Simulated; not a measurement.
# Ba2Co2S4, r2SCAN: a self-consistent calculation at fixed positions

Program: an electronic-structure code (development build), plane waves with its own PAW datasets. The cell is strained, with displaced atoms. It was generated, and needn't be a real material.

## Input

Lengths are in Å, energies in eV and positions fractional. Keys for the starting density, mixing and convergence are left out.

```yaml
crystal:
  lattice:
    - [4.49104, -0.022515, -0.010343]
    - [-0.044031, 8.870644, -0.09058]
    - [0.02369, -0.046525, 4.525474]
  atoms:
    - { symbol: Ba, position: [0.692906, 0.200713, 0.272715] }
    - { symbol: Ba, position: [0.229894, 0.799586, 0.765568] }
    - { symbol: Co, position: [0.710188, 0.569568, 0.25907] }
    - { symbol: Co, position: [0.263433, 0.405601, 0.754689] }
    - { symbol: S, position: [0.793459, 0.839659, 0.247488] }
    - { symbol: S, position: [0.258749, 0.158915, 0.744446] }
    - { symbol: S, position: [0.186755, 0.499134, 0.167445] }
    - { symbol: S, position: [0.780124, 0.511557, 0.752476] }
kpoints:
  mp_grid: { grid: [4, 2, 4], shift: [0.0, 0.0, 0.5] }
magnetization:
  spin_polarized: false
scf:
  occupations: { method: fermi_dirac }
  lower_state_search: "off"
hamiltonian:
  pseudopotentials: { kind: paw }
  xc: r2scan
basis:
  ecutwfc: 500
```

## Result

- Free energy: -25824.3616 eV per cell, -3228.0452 eV per atom (its zero depends on the PAW datasets)
- Energy extrapolated to zero smearing: -25824.2748 eV per cell
- Valence electrons: 78
- k-points at the start of the run: 16
- Spin: not polarised

Electrons near each atom are the smooth valence density's integral over a sphere (radii in Å: Ba 1.40, Co 1.39, S 1.32). The spheres may overlap, only waves up to 11 Å⁻¹ are summed, and the values aren't ionic charges.

| Atom | Electrons |
|---|---|
| Ba 1 | 7.38 |
| Ba 2 | 7.36 |
| Co 3 | 16.72 |
| Co 4 | 16.97 |
| S 5 | 5.36 |
| S 6 | 5.45 |
| S 7 | 5.58 |
| S 8 | 5.44 |

Long-wave Fourier components of the smooth valence density, as the integral over the cell of the density times exp(-iG·r), in electrons:

| h k l | d, Å | Re | Im |
|---|---|---|---|
| 0 1 0 | 8.869 | -28.0 | -1.80 |
| 0 0 1 | 4.525 | 1.40 | 0.59 |
| 1 0 0 | 4.491 | -2.85 | -0.62 |
| 0 2 0 | 4.434 | 10.0 | 1.82 |
| 0 1 -1 | 4.064 | -12.1 | 0.16 |
| 1 -1 0 | 4.023 | 13.0 | -3.83 |
| 0 1 1 | 3.998 | 8.75 | 1.40 |
| 1 1 0 | 3.991 | -8.85 | 1.55 |
| 0 2 -1 | 3.200 | 21.7 | 4.70 |
| 1 0 1 | 3.192 | 34.4 | -0.67 |
| 1 0 -1 | 3.183 | -32.4 | -5.64 |
| 1 -2 0 | 3.171 | -21.4 | 0.20 |
| 1 2 0 | 3.140 | 20.4 | 6.76 |
| 0 2 1 | 3.135 | -19.1 | -1.45 |

This state isn't known to be the ground state. Spin polarisation was switched off, and a magnetic state may lie much lower.
